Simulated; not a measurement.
# S, a composed functional: a self-consistent calculation at fixed positions

Program: an electronic-structure code (development build), plane waves with its own PAW datasets. The system is an isolated atom, molecule or cluster in a periodic box.

## Input

Lengths are in Å, energies in eV and positions fractional. Keys for the starting density, mixing and convergence are left out.

```yaml
crystal:
  lattice:
    - [10.379424, 0.0, 0.0]
    - [0.0, 9.330967, 0.0]
    - [0.0, 0.0, 10.494716]
  atoms:
    - { symbol: S, position: [0.650867, 0.391926, 0.053658] }
kpoints:
  mp_grid: { grid: [1, 1, 1], shift: [0.0, 0.0, 0.0] }
magnetization:
  spin_polarized: false
scf:
  occupations: { method: gaussian, width: 0.0257 }
  lower_state_search: "off"
hamiltonian:
  pseudopotentials: { kind: paw }
  xc:
    exchange: { pbe: { weight: 1.0, kappa: 0.527, mu: 0.2 } }
    correlation: pbesol
basis:
  ecutwfc: 420
```

## Result

- Free energy: -893.8447 eV per cell, -893.8447 eV per atom (its zero depends on the PAW datasets)
- Energy extrapolated to zero smearing: -893.8249 eV per cell
- Valence electrons: 6
- k-points at the start of the run: 1
- Spin: not polarised

Electrons near each atom are the smooth valence density's integral over a sphere (radii in Å: S 1.32). The spheres may overlap, only waves up to 11 Å⁻¹ are summed, and the values aren't ionic charges.

| Atom | Electrons |
|---|---|
| S 1 | 4.69 |

Long-wave Fourier components of the smooth valence density, as its integral over the cell times exp(-iG·r), in electrons:

| h k l | d, Å | Re | Im |
|---|---|---|---|
| 0 0 1 | 10.495 | 5.25 | -1.84 |
| 1 0 0 | 10.379 | -3.24 | 4.51 |
| 0 1 0 | 9.331 | -4.24 | -3.42 |
| 1 0 1 | 7.380 | -1.45 | 4.94 |
| 1 0 -1 | 7.380 | -4.22 | 2.96 |
| 0 1 1 | 6.973 | -4.77 | -1.70 |
| 0 1 -1 | 6.973 | -2.67 | -4.30 |
| 1 1 0 | 6.939 | 4.87 | -1.34 |
| 1 -1 0 | 6.939 | -0.28 | -5.04 |
| 1 1 1 | 5.788 | 3.86 | -2.67 |
| 1 1 -1 | 5.788 | 4.68 | 0.32 |
| 1 -1 1 | 5.788 | -1.80 | -4.33 |
| 1 -1 -1 | 5.788 | 1.30 | -4.51 |
| 0 0 2 | 5.247 | 3.48 | -2.78 |

This state isn't known to be the ground state.
